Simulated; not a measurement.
# H4Ti2Fe2, PBE: a self-consistent calculation at fixed positions

Program: an electronic-structure code (development build), plane waves with its own PAW datasets. The cell is strained, with displaced atoms. It was generated, and needn't be a real material.

## Input

Lengths are in Å, energies in eV and positions fractional. Keys for the starting density, mixing and convergence are left out.

```yaml
crystal:
  lattice:
    - [4.576248, 0.008537, -0.04631]
    - [-0.551905, 4.5097, 0.047323]
    - [-0.027886, 0.025332, 2.730129]
  atoms:
    - { symbol: H, position: [0.998686, 0.993936, 0.980645] }
    - { symbol: Ti, position: [0.251163, 0.227114, 0.492241] }
    - { symbol: Ti, position: [0.732042, 0.763124, 0.487006] }
    - { symbol: H, position: [0.509045, 0.006451, 0.991436] }
    - { symbol: H, position: [0.004594, 0.506246, 0.515636] }
    - { symbol: H, position: [0.500545, 0.492936, 0.023012] }
    - { symbol: Fe, position: [0.211714, 0.756824, 0.996876] }
    - { symbol: Fe, position: [0.806917, 0.271016, 0.00738] }
kpoints:
  mp_grid: { grid: [4, 4, 7], shift: [0.5, 0.0, 0.5] }
magnetization:
  spin_polarized: false
scf:
  occupations: { method: fermi_dirac }
  lower_state_search: "off"
hamiltonian:
  pseudopotentials: { kind: paw }
  xc: pbe
basis:
  ecutwfc: 420
```

## Result

- Free energy: -14025.2999 eV per cell, -1753.1625 eV per atom (its zero depends on the PAW datasets)
- Energy extrapolated to zero smearing: -14025.2136 eV per cell
- Valence electrons: 60
- k-points at the start of the run: 56
- Spin: not polarised

Electrons near each atom are the smooth valence density's integral over a sphere (radii in Å: H 0.66, Ti 1.40, Fe 1.40). The spheres may overlap, only waves up to 11 Å⁻¹ are summed, and the values aren't ionic charges.

| Atom | Electrons |
|---|---|
| H 1 | 0.85 |
| Ti 2 | 11.49 |
| Ti 3 | 11.43 |
| H 4 | 0.76 |
| H 5 | 0.75 |
| H 6 | 0.72 |
| Fe 7 | 16.53 |
| Fe 8 | 16.49 |

Long-wave Fourier components of the smooth valence density, as its integral over the cell times exp(-iG·r), in electrons:

| h k l | d, Å | Re | Im |
|---|---|---|---|
| 1 0 0 | 4.543 | 6.97 | -0.50 |
| 0 1 0 | 4.510 | 0.94 | 0.17 |
| 1 -1 0 | 3.411 | -7.94 | -0.40 |
| 1 1 0 | 3.025 | 6.86 | -4.29 |
| 0 0 1 | 2.729 | 9.38 | -1.11 |
| 1 0 -1 | 2.358 | 4.60 | -0.35 |
| 0 1 1 | 2.354 | -1.59 | 0.13 |
| 1 0 1 | 2.321 | 6.12 | -0.12 |
| 0 1 -1 | 2.316 | -0.66 | -0.09 |
| 2 0 0 | 2.271 | -24.6 | 0.55 |
| 0 2 0 | 2.255 | -27.2 | 2.60 |
| 1 -1 -1 | 2.160 | -27.1 | -0.23 |
| 2 -1 0 | 2.134 | -11.7 | 0.09 |
| 1 -2 0 | 2.123 | -0.85 | -0.46 |

This state isn't known to be the ground state.
